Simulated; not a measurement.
# Mn2Si2Hg, a composed functional: a self-consistent calculation at fixed positions

Program: an electronic-structure code (development build), plane waves with its own PAW datasets. The cell is a known structure type with other elements put in, then strained and with its atoms displaced. It was generated, and needn't be a real material.

## Input

Lengths are in Å, energies in eV and positions fractional. Keys for the starting density, mixing and convergence are left out.

```yaml
crystal:
  lattice:
    - [-0.00038, 4.079776, -0.000364]
    - [4.079351, -0.00038, 5.3e-05]
    - [2.03942, 2.040144, -4.994433]
  atoms:
    - { symbol: Mn, position: [0.721116, 0.32344, 0.451101], spin: 4.5 }
    - { symbol: Mn, position: [0.22742, 0.699335, 0.484571], spin: 4.5 }
    - { symbol: Si, position: [0.402727, 0.322442, 0.263693], spin: 0.0 }
    - { symbol: Si, position: [0.581689, 0.599753, 0.765394], spin: 0.0 }
    - { symbol: Hg, position: [0.011163, 0.980882, 0.999281], spin: 0.0 }
kpoints:
  mp_grid: { grid: [5, 5, 4], shift: [0, 0, 0] }
magnetization:
  spin_polarized: true
scf:
  occupations: { method: fermi_dirac }
hamiltonian:
  pseudopotentials: { kind: paw }
  xc:
    exchange: hjs_pbesol
    correlation: pbesol
    exx: { coeff: 0.201, omega: 0.293 }
basis:
  ecutwfc: 420
```

## Result

- Free energy: -22698.2022 eV per cell, -4539.6404 eV per atom (its zero depends on the PAW datasets)
- Energy extrapolated to zero smearing: -22698.1711 eV per cell
- Valence electrons: 58
- k-points at the start of the run: 51
- Spin: collinear
- Total spin moment of the cell: about 6.1 μB

Electrons near each atom are the smooth valence density's integral over a sphere (radii in Å: Mn 1.40, Si 1.40, Hg 1.40). The spheres may overlap, only waves up to 11 Å⁻¹ are summed, and the values aren't ionic charges. The spin moments are the program's own, from other spheres that don't overlap.

| Atom | Electrons | Spin moment, μB |
|---|---|---|
| Mn 1 | 14.86 | 2.78 |
| Mn 2 | 14.64 | 3.23 |
| Si 3 | 4.11 | -0.10 |
| Si 4 | 3.39 | -0.14 |
| Hg 5 | 18.55 | -0.01 |

Long-wave Fourier components of the smooth valence density, as its integral over the cell times exp(-iG·r), in electrons:

| h k l | d, Å | Re | Im |
|---|---|---|---|
| 0 0 1 | 4.994 | -8.59 | -5.12 |
| 1 0 1 | 3.777 | 15.5 | 0.20 |
| 1 0 0 | 3.777 | 11.1 | -1.24 |
| 0 1 0 | 3.777 | 3.37 | 1.79 |
| 0 1 1 | 3.776 | 18.4 | 2.35 |
| 1 -1 0 | 2.885 | -4.34 | -7.02 |
| 1 1 1 | 2.884 | -4.76 | -4.64 |
| 1 0 2 | 2.580 | 8.20 | -3.21 |
| 0 1 -1 | 2.579 | 20.4 | -0.82 |
| 0 1 2 | 2.579 | 8.38 | 0.35 |
| 1 0 -1 | 2.579 | 9.95 | -0.72 |
| 1 -1 1 | 2.498 | 24.3 | 4.88 |
| 1 -1 -1 | 2.498 | 28.0 | -1.43 |
| 1 1 2 | 2.498 | 26.0 | 9.13 |

This state isn't known to be the ground state.
